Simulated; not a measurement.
# Ca2O10RbTa3, PBE: a self-consistent calculation at fixed positions

Program: an electronic-structure code (development build), plane waves with its own PAW datasets. The cell matches entry 1522042 of the Crystallography Open Database, at 1.042 times its volume per atom.

## Input

Lengths are in Å, energies in eV and positions fractional. Keys for the starting density, mixing and convergence are left out.

```yaml
crystal:
  lattice:
    - [3.909977, 0.0, 0.0]
    - [0.0, 3.909977, 0.0]
    - [0.0, 0.0, 15.249446]
  atoms:
    - { symbol: Ca, position: [0.5, 0.5, 0.146] }
    - { symbol: Ca, position: [0.5, 0.5, 0.854] }
    - { symbol: O, position: [0.0, 0.0, 0.404] }
    - { symbol: O, position: [0.0, 0.0, 0.596] }
    - { symbol: O, position: [0.0, 0.5, 0.264] }
    - { symbol: O, position: [0.5, 0.0, 0.264] }
    - { symbol: O, position: [0.0, 0.5, 0.736] }
    - { symbol: O, position: [0.5, 0.0, 0.736] }
    - { symbol: O, position: [0.0, 0.5, 0.0] }
    - { symbol: O, position: [0.5, 0.0, 0.0] }
    - { symbol: O, position: [0.0, 0.0, 0.122] }
    - { symbol: O, position: [0.0, 0.0, 0.878] }
    - { symbol: Rb, position: [0.5, 0.5, 0.5] }
    - { symbol: Ta, position: [0.0, 0.0, 0.0] }
    - { symbol: Ta, position: [0.0, 0.0, 0.2835] }
    - { symbol: Ta, position: [0.0, 0.0, 0.7165] }
kpoints:
  mp_grid: { grid: [5, 5, 2], shift: [0.0, 0.0, 0.5] }
magnetization:
  spin_polarized: false
scf:
  occupations: { method: fermi_dirac }
  lower_state_search: "off"
hamiltonian:
  pseudopotentials: { kind: paw }
  xc: pbe
basis:
  ecutwfc: 420
```

## Result

- Free energy: -42392.5633 eV per cell, -2649.5352 eV per atom (its zero depends on the PAW datasets)
- Energy extrapolated to zero smearing: -42392.5633 eV per cell
- Valence electrons: 128
- k-points at the start of the run: 6
- Spin: not polarised

Electrons near each atom are the smooth valence density's integral over a sphere (radii in Å: Ca 1.40, O 0.95, Rb 1.40, Ta 1.40). The spheres may overlap, only waves up to 11 Å⁻¹ are summed, and the values aren't ionic charges.

| Atom | Electrons |
|---|---|
| Ca 1 | 8.31 |
| Ca 2 | 8.31 |
| O 3 | 5.66 |
| O 4 | 5.66 |
| O 5 | 5.80 |
| O 6 | 5.80 |
| O 7 | 5.80 |
| O 8 | 5.80 |
| O 9 | 5.84 |
| O 10 | 5.84 |
| O 11 | 5.78 |
| O 12 | 5.78 |
| Rb 13 | 7.44 |
| Ta 14 | 12.55 |
| Ta 15 | 12.00 |
| Ta 16 | 12.00 |

Long-wave Fourier components of the smooth valence density, as its integral over the cell times exp(-iG·r), in electrons:

| h k l | d, Å | Re | Im |
|---|---|---|---|
| 0 0 1 | 15.249 | 18.9 | 0.00 |
| 0 0 2 | 7.625 | -12.8 | 0.00 |
| 0 0 3 | 5.083 | 12.4 | 0.00 |
| 0 1 0 | 3.910 | 26.5 | 0.00 |
| 1 0 0 | 3.910 | 26.5 | 0.00 |
| 0 0 4 | 3.812 | 24.2 | 0.00 |
| 0 1 1 | 3.788 | 0.97 | 0.00 |
| 0 1 -1 | 3.788 | 0.97 | 0.00 |
| 1 0 1 | 3.788 | 0.97 | 0.00 |
| 1 0 -1 | 3.788 | 0.97 | 0.00 |
| 0 1 2 | 3.479 | -3.87 | 0.00 |
| 0 1 -2 | 3.479 | -3.87 | 0.00 |
| 1 0 2 | 3.479 | -3.87 | 0.00 |
| 1 0 -2 | 3.479 | -3.87 | 0.00 |

This state isn't known to be the ground state.
